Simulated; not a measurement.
# PdS, PBEsol: a self-consistent calculation at fixed positions

Program: an electronic-structure code (development build), plane waves with its own PAW datasets. The cell is a known structure type with other elements put in, at an estimated volume. It was generated, and needn't be a real material.

## Input

Lengths are in Å, energies in eV and positions fractional. Keys for the starting density, mixing and convergence are left out.

```yaml
crystal:
  lattice:
    - [0.0, 2.545715, 2.545715]
    - [2.545715, 0.0, 2.545715]
    - [2.545715, 2.545715, 0.0]
  atoms:
    - { symbol: Pd, position: [0.0, 0.0, 0.0] }
    - { symbol: S, position: [0.5, 0.5, 0.5] }
kpoints:
  mp_grid: { grid: [6, 6, 6], shift: [0.0, 0.0, 0.0] }
magnetization:
  spin_polarized: false
scf:
  occupations: { method: fermi_dirac }
  lower_state_search: "off"
hamiltonian:
  pseudopotentials: { kind: paw }
  xc: pbesol
basis:
  ecutwfc: 420
```

## Result

- Free energy: -7791.9741 eV per cell, -3895.9871 eV per atom (its zero depends on the PAW datasets)
- Energy extrapolated to zero smearing: -7791.9506 eV per cell
- Valence electrons: 24
- k-points at the start of the run: 16
- Spin: not polarised

Electrons near each atom are the smooth valence density's integral over a sphere (radii in Å: Pd 1.40, S 1.32). The spheres may overlap, only waves up to 11 Å⁻¹ are summed, and the values aren't ionic charges.

| Atom | Electrons |
|---|---|
| Pd 1 | 17.25 |
| S 2 | 5.31 |

Long-wave Fourier components of the smooth valence density, as its integral over the cell times exp(-iG·r), in electrons:

| h k l | d, Å | Re | Im |
|---|---|---|---|
| 0 0 1 | 2.939 | 8.96 | 0.00 |
| 0 1 0 | 2.939 | 8.96 | 0.00 |
| 1 0 0 | 2.939 | 8.96 | 0.00 |
| 1 1 1 | 2.939 | 8.96 | 0.00 |
| 0 1 1 | 2.546 | 11.8 | 0.00 |
| 1 0 1 | 2.546 | 11.8 | 0.00 |
| 1 1 0 | 2.546 | 11.8 | 0.00 |
| 1 2 1 | 1.800 | 6.66 | 0.00 |
| 2 1 1 | 1.800 | 6.66 | 0.00 |
| 0 1 -1 | 1.800 | 6.66 | 0.00 |
| 1 0 -1 | 1.800 | 6.66 | 0.00 |
| 1 1 2 | 1.800 | 6.66 | 0.00 |
| 1 -1 0 | 1.800 | 6.66 | 0.00 |
| 0 1 2 | 1.535 | 4.44 | 0.00 |

This state isn't known to be the ground state.
